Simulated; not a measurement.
# P4Ag2Y2, PBE: a self-consistent calculation at fixed positions

Program: an electronic-structure code (development build), plane waves with its own PAW datasets. The cell is a known structure type with other elements put in, then strained and with its atoms displaced. It was generated, and needn't be a real material.

## Input

Lengths are in Å, energies in eV and positions fractional. Keys for the starting density, mixing and convergence are left out.

```yaml
crystal:
  lattice:
    - [2.675845, 2.695786, 0.008125]
    - [2.704371, -2.724007, -0.007173]
    - [-0.001745, -0.027734, -9.906088]
  atoms:
    - { symbol: P, position: [0.252995, 0.2673, 0.007572] }
    - { symbol: P, position: [0.708813, 0.656527, 0.014248] }
    - { symbol: Ag, position: [0.260816, 0.143479, 0.488859] }
    - { symbol: Ag, position: [0.728047, 0.737327, 0.4865] }
    - { symbol: "Y", position: [0.262324, 0.737663, 0.759274] }
    - { symbol: "Y", position: [0.689436, 0.264712, 0.252266] }
    - { symbol: P, position: [0.306067, 0.676706, 0.354899] }
    - { symbol: P, position: [0.755727, 0.193348, 0.652] }
kpoints:
  mp_grid: { grid: [5, 5, 2], shift: [0.0, 0.5, 0.5] }
magnetization:
  spin_polarized: false
scf:
  occupations: { method: fermi_dirac, width: 0.1186 }
  lower_state_search: "off"
hamiltonian:
  pseudopotentials: { kind: paw }
  xc: pbe
basis:
  ecutwfc: 420
```

## Result

- Free energy: -25903.1509 eV per cell, -3237.8939 eV per atom (its zero depends on the PAW datasets)
- Energy extrapolated to zero smearing: -25903.1346 eV per cell
- Valence electrons: 80
- k-points at the start of the run: 25
- Spin: not polarised

Electrons near each atom are the smooth valence density's integral over a sphere (radii in Å: P 1.39, Ag 1.40, Y 1.40). The spheres may overlap, only waves up to 11 Å⁻¹ are summed, and the values aren't ionic charges.

| Atom | Electrons |
|---|---|
| P 1 | 4.44 |
| P 2 | 4.46 |
| Ag 3 | 18.83 |
| Ag 4 | 18.93 |
| Y 5 | 8.87 |
| Y 6 | 9.13 |
| P 7 | 5.63 |
| P 8 | 4.86 |

Long-wave Fourier components of the smooth valence density, as its integral over the cell times exp(-iG·r), in electrons:

| h k l | d, Å | Re | Im |
|---|---|---|---|
| 0 0 1 | 9.906 | -32.2 | -3.35 |
| 0 0 2 | 4.953 | 20.5 | 5.29 |
| 0 1 0 | 3.838 | 4.71 | 2.51 |
| 1 0 0 | 3.798 | -7.63 | -0.42 |
| 0 1 1 | 3.583 | -17.3 | -1.51 |
| 0 1 -1 | 3.575 | -0.76 | -4.34 |
| 1 0 -1 | 3.551 | -5.66 | -3.37 |
| 1 0 1 | 3.542 | 11.1 | 2.53 |
| 0 0 3 | 3.302 | -18.6 | -7.24 |
| 0 1 2 | 3.039 | 2.26 | 2.12 |
| 0 1 -2 | 3.029 | 10.9 | 2.92 |
| 1 0 -2 | 3.020 | -4.16 | 1.05 |
| 1 0 2 | 3.008 | 3.08 | -1.28 |
| 1 -1 0 | 2.710 | 12.1 | -7.26 |

This state isn't known to be the ground state.
